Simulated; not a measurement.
# Hg6Si2O7, PBE: a self-consistent calculation at fixed positions

Program: an electronic-structure code (development build), plane waves with its own PAW datasets. The cell is a slab in vacuum. It was generated, and needn't be a real material.

## Input

Lengths are in Å, energies in eV and positions fractional. Keys for the starting density, mixing and convergence are left out.

```yaml
crystal:
  lattice:
    - [6.956874, 0.0, 0.0]
    - [2.85703, 6.366115, 0.0]
    - [0.0, 0.0, 17.698206]
  atoms:
    - { symbol: Hg, position: [0.207737, 0.238321, 0.186439] }
    - { symbol: Hg, position: [0.016056, 0.011667, 0.216887] }
    - { symbol: Hg, position: [0.363733, 0.899944, 0.028467] }
    - { symbol: Hg, position: [0.188222, 0.685475, 0.075531] }
    - { symbol: Hg, position: [0.708579, 0.17285, 0.066264] }
    - { symbol: Hg, position: [0.875568, 0.391448, 0.028577] }
    - { symbol: Si, position: [0.755513, 0.737217, 0.173099] }
    - { symbol: Si, position: [0.518172, 0.482, 0.244547] }
    - { symbol: O, position: [0.391822, 0.416272, 0.165404] }
    - { symbol: O, position: [0.851858, 0.837451, 0.239434] }
    - { symbol: O, position: [0.662973, 0.309369, 0.277852] }
    - { symbol: O, position: [0.912145, 0.612861, 0.118344] }
    - { symbol: O, position: [0.593314, 0.94113, 0.124099] }
    - { symbol: O, position: [0.32018, 0.644509, 0.300006] }
    - { symbol: O, position: [0.628319, 0.629911, 0.202112] }
kpoints:
  mp_grid: { grid: [3, 3, 1], shift: [0.0, 0.5, 0.0] }
magnetization:
  spin_polarized: false
scf:
  occupations: { method: fermi_dirac }
  lower_state_search: "off"
hamiltonian:
  pseudopotentials: { kind: paw }
  xc: pbe
basis:
  ecutwfc: 420
```

## Result

- Free energy: -88116.2737 eV per cell, -5874.4182 eV per atom (its zero depends on the PAW datasets)
- Energy extrapolated to zero smearing: -88116.1403 eV per cell
- Valence electrons: 170
- k-points at the start of the run: 5
- Spin: not polarised

Electrons near each atom are the smooth valence density's integral over a sphere (radii in Å: Hg 1.40, Si 1.40, O 0.95). The spheres may overlap, only waves up to 11 Å⁻¹ are summed, and the values aren't ionic charges.

| Atom | Electrons |
|---|---|
| Hg 1 | 18.59 |
| Hg 2 | 18.65 |
| Hg 3 | 18.58 |
| Hg 4 | 18.58 |
| Hg 5 | 18.61 |
| Hg 6 | 18.65 |
| Si 7 | 8.89 |
| Si 8 | 7.67 |
| O 9 | 5.63 |
| O 10 | 5.75 |
| O 11 | 5.95 |
| O 12 | 5.93 |
| O 13 | 5.70 |
| O 14 | 5.52 |
| O 15 | 6.06 |

Long-wave Fourier components of the smooth valence density, as its integral over the cell times exp(-iG·r), in electrons:

| h k l | d, Å | Re | Im |
|---|---|---|---|
| 0 0 1 | 17.698 | 98.4 | -105 |
| 0 0 2 | 8.849 | -0.03 | -81.5 |
| 0 1 0 | 6.366 | 7.39 | -5.46 |
| 1 0 0 | 6.347 | 12.4 | -4.83 |
| 0 1 1 | 5.990 | -0.45 | -8.65 |
| 0 1 -1 | 5.990 | 9.45 | 3.49 |
| 1 0 1 | 5.974 | 0.75 | -11.2 |
| 1 0 -1 | 5.974 | 12.0 | 9.87 |
| 0 0 3 | 5.899 | -2.37 | -19.7 |
| 1 1 0 | 5.849 | 22.2 | -10.2 |
| 1 1 1 | 5.553 | 9.21 | -27.2 |
| 1 1 -1 | 5.553 | 1.53 | 1.50 |
| 0 1 2 | 5.168 | -8.69 | -0.66 |
| 0 1 -2 | 5.168 | -0.79 | 10.8 |

This state isn't known to be the ground state.
